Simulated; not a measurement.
# Fe6Ge2, PBE: a self-consistent calculation at fixed positions

Program: an electronic-structure code (development build), plane waves with its own PAW datasets. The cell matches entry 1001144 of the Crystallography Open Database, at 1.004 times its volume per atom.

## Input

Lengths are in Å, energies in eV and positions fractional. Keys for the starting density, mixing and convergence are left out.

```yaml
crystal:
  lattice:
    - [5.176542, 0.0, 0.0]
    - [-2.588271, 4.483021, 0.0]
    - [0.0, 0.0, 4.22816]
  atoms:
    - { symbol: Fe, position: [0.839, 0.678, 0.25] }
    - { symbol: Fe, position: [0.161, 0.839, 0.75] }
    - { symbol: Fe, position: [0.322, 0.161, 0.25] }
    - { symbol: Fe, position: [0.161, 0.322, 0.75] }
    - { symbol: Fe, position: [0.839, 0.161, 0.25] }
    - { symbol: Fe, position: [0.678, 0.839, 0.75] }
    - { symbol: Ge, position: [0.3333, 0.6667, 0.25] }
    - { symbol: Ge, position: [0.6666, 0.3333, 0.75] }
kpoints:
  mp_grid: { grid: [4, 4, 4], shift: [0.0, 0.0, 0.0] }
magnetization:
  spin_polarized: false
scf:
  occupations: { method: fermi_dirac, width: 0.1091 }
  lower_state_search: "off"
hamiltonian:
  pseudopotentials: { kind: paw }
  xc: pbe
basis:
  ecutwfc: 420
```

## Result

- Free energy: -35471.6256 eV per cell, -4433.9532 eV per atom (its zero depends on the PAW datasets)
- Energy extrapolated to zero smearing: -35471.2277 eV per cell
- Valence electrons: 124
- k-points at the start of the run: 21
- Spin: not polarised

Electrons near each atom are the smooth valence density's integral over a sphere (radii in Å: Fe 1.40, Ge 1.40). The spheres may overlap, only waves up to 11 Å⁻¹ are summed, and the values aren't ionic charges.

| Atom | Electrons |
|---|---|
| Fe 1 | 15.94 |
| Fe 2 | 15.94 |
| Fe 3 | 15.94 |
| Fe 4 | 15.94 |
| Fe 5 | 15.94 |
| Fe 6 | 15.94 |
| Ge 7 | 13.31 |
| Ge 8 | 13.31 |

Long-wave Fourier components of the smooth valence density, as its integral over the cell times exp(-iG·r), in electrons:

| h k l | d, Å | Re | Im |
|---|---|---|---|
| 0 1 0 | 4.483 | 5.47 | 0.00 |
| 1 0 0 | 4.483 | 5.47 | 0.00 |
| 1 -1 0 | 4.483 | 5.47 | 0.00 |
| 0 1 1 | 3.076 | -1.52 | 0.00 |
| 0 1 -1 | 3.076 | 1.52 | 0.00 |
| 1 0 1 | 3.076 | 1.53 | -0.01 |
| 1 0 -1 | 3.076 | -1.53 | 0.01 |
| 1 -1 1 | 3.076 | -1.53 | 0.01 |
| 1 -1 -1 | 3.076 | 1.53 | -0.01 |
| 1 1 0 | 2.588 | -2.92 | 0.01 |
| 1 -2 0 | 2.588 | -2.92 | 0.01 |
| 2 -1 0 | 2.588 | -2.92 | 0.01 |
| 0 2 0 | 2.241 | -35.7 | 0.00 |
| 2 0 0 | 2.241 | -35.7 | 0.00 |

This state isn't known to be the ground state.
